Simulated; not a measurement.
# O6F2K6C2, a composed functional: a self-consistent calculation at fixed positions

Program: an electronic-structure code (development build), plane waves with its own PAW datasets. The cell is disordered. It was generated, and needn't be a real material.

## Input

Lengths are in Å, energies in eV and positions fractional. Keys for the starting density, mixing and convergence are left out.

```yaml
crystal:
  lattice:
    - [6.069727, -0.889705, -0.300323]
    - [1.348251, 6.654124, 1.494894]
    - [-0.384514, 0.058622, 6.574419]
  atoms:
    - { symbol: O, position: [0.177979, 0.011236, 0.974721] }
    - { symbol: O, position: [0.022078, 0.515874, 0.70501] }
    - { symbol: O, position: [0.801781, 0.541551, 0.841504] }
    - { symbol: O, position: [0.539334, 0.810654, 0.910216] }
    - { symbol: O, position: [0.245906, 0.380815, 0.858464] }
    - { symbol: O, position: [0.812494, 0.661034, 0.539794] }
    - { symbol: F, position: [0.109625, 0.865581, 0.299392] }
    - { symbol: F, position: [0.81776, 0.401278, 0.602595] }
    - { symbol: K, position: [0.561847, 0.997603, 0.205994] }
    - { symbol: K, position: [0.057234, 0.25894, 0.185639] }
    - { symbol: K, position: [0.423295, 0.185469, 0.62366] }
    - { symbol: K, position: [0.935469, 0.977691, 0.642396] }
    - { symbol: K, position: [0.371897, 0.676958, 0.600014] }
    - { symbol: K, position: [0.558445, 0.488855, 0.186876] }
    - { symbol: C, position: [0.032672, 0.502783, 0.437368] }
    - { symbol: C, position: [0.119668, 0.747218, 0.991542] }
kpoints:
  mp_grid: { grid: [3, 3, 3], shift: [0.0, 0.0, 0.5] }
magnetization:
  spin_polarized: false
scf:
  occupations: { method: fermi_dirac }
  lower_state_search: "off"
hamiltonian:
  pseudopotentials: { kind: paw }
  xc: { exchange: r2scan, correlation: pbesol }
basis:
  ecutwfc: 500
```

## Result

- Free energy: -14792.3256 eV per cell, -924.5203 eV per atom (its zero depends on the PAW datasets)
- Energy extrapolated to zero smearing: -14792.2173 eV per cell
- Valence electrons: 112
- k-points at the start of the run: 14
- Spin: not polarised

Electrons near each atom are the smooth valence density's integral over a sphere (radii in Å: O 0.95, F 0.96, K 1.40, C 1.06). The spheres may overlap, only waves up to 11 Å⁻¹ are summed, and the values aren't ionic charges.

| Atom | Electrons |
|---|---|
| O 1 | 5.45 |
| O 2 | 5.49 |
| O 3 | 5.37 |
| O 4 | 5.44 |
| O 5 | 5.51 |
| O 6 | 5.50 |
| F 7 | 6.69 |
| F 8 | 6.77 |
| K 9 | 7.86 |
| K 10 | 7.92 |
| K 11 | 7.86 |
| K 12 | 7.91 |
| K 13 | 7.96 |
| K 14 | 7.86 |
| C 15 | 3.19 |
| C 16 | 2.93 |

Long-wave Fourier components of the smooth valence density, as the integral over the cell of the density times exp(-iG·r), in electrons:

| h k l | d, Å | Re | Im |
|---|---|---|---|
| 0 1 0 | 6.779 | -8.27 | 5.85 |
| 0 0 1 | 6.390 | -4.94 | 11.1 |
| 1 0 0 | 6.092 | 8.58 | -4.03 |
| 0 1 1 | 5.257 | 4.65 | -13.6 |
| 1 0 -1 | 4.699 | -3.79 | -12.6 |
| 1 1 0 | 4.691 | -7.23 | -12.2 |
| 1 -1 0 | 4.387 | -0.23 | -8.02 |
| 0 1 -1 | 4.214 | 8.72 | 9.85 |
| 1 0 1 | 4.168 | -8.76 | -4.94 |
| 1 -1 -1 | 4.074 | 5.14 | 7.71 |
| 1 1 1 | 3.892 | -3.50 | -17.0 |
| 1 1 -1 | 3.680 | -0.75 | 2.10 |
| 0 2 0 | 3.389 | 12.9 | 5.97 |
| 0 2 1 | 3.307 | 9.35 | 8.84 |

This state isn't known to be the ground state.
